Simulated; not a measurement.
# Pd3Sc, a composed functional: a self-consistent calculation at fixed positions

Program: an electronic-structure code (development build), plane waves with its own PAW datasets. The cell is a slab in vacuum. It was generated, and needn't be a real material.

## Input

Lengths are in Å, energies in eV and positions fractional. Keys for the starting density, mixing and convergence are left out.

```yaml
crystal:
  lattice:
    - [5.772724, 0.0, 0.0]
    - [-2.830286, 4.981518, 0.0]
    - [0.0, 0.0, 17.35527261]
  atoms:
    - { symbol: Pd, position: [0.774361, 0.652184, 0.50234721] }
    - { symbol: Pd, position: [0.290802, 0.175729, 0.48976471] }
    - { symbol: Pd, position: [0.364405, 0.711331, 0.51023529] }
    - { symbol: Sc, position: [0.80556, 0.141826, 0.50133092] }
kpoints:
  mp_grid: { grid: [4, 4, 1], shift: [0.0, 0.5, 0.0] }
magnetization:
  spin_polarized: false
scf:
  occupations: { method: gaussian, width: 0.0354 }
  lower_state_search: "off"
hamiltonian:
  pseudopotentials: { kind: paw }
  xc: { exchange: { pbe: 0.14, rpbe: 0.86 }, correlation: vwn5 }
efield:
  axis: 3
  dipole_correction: true
basis:
  ecutwfc: 420
```

## Result

- Free energy: -23257.7951 eV per cell, -5814.4488 eV per atom (its zero depends on the PAW datasets)
- Energy extrapolated to zero smearing: -23257.7951 eV per cell
- Valence electrons: 65
- k-points at the start of the run: 8
- Spin: not polarised

Electrons near each atom are the smooth valence density's integral over a sphere (radii in Å: Pd 1.40, Sc 1.40). The spheres may overlap, only waves up to 11 Å⁻¹ are summed, and the values aren't ionic charges.

| Atom | Electrons |
|---|---|
| Pd 1 | 17.18 |
| Pd 2 | 17.13 |
| Pd 3 | 17.19 |
| Sc 4 | 9.39 |

Long-wave Fourier components of the smooth valence density, as its integral over the cell times exp(-iG·r), in electrons:

| h k l | d, Å | Re | Im |
|---|---|---|---|
| 0 0 1 | 17.355 | -63.9 | 0.35 |
| 0 0 2 | 8.678 | 60.7 | -0.67 |
| 0 0 3 | 5.785 | -56.1 | 0.93 |
| 1 0 0 | 5.019 | -8.84 | -3.37 |
| 0 1 0 | 4.981 | -0.27 | 7.29 |
| 1 -1 0 | 4.970 | 9.54 | -1.06 |
| 1 0 1 | 4.822 | 8.19 | 2.92 |
| 1 0 -1 | 4.822 | 9.18 | 3.61 |
| 0 1 1 | 4.788 | -1.65 | -7.91 |
| 0 1 -1 | 4.788 | 2.19 | -6.43 |
| 1 -1 1 | 4.778 | -10.7 | -0.10 |
| 1 -1 -1 | 4.778 | -8.08 | 2.19 |
| 1 0 2 | 4.345 | -7.30 | -2.30 |
| 1 0 -2 | 4.345 | -9.20 | -3.62 |

This state isn't known to be the ground state.
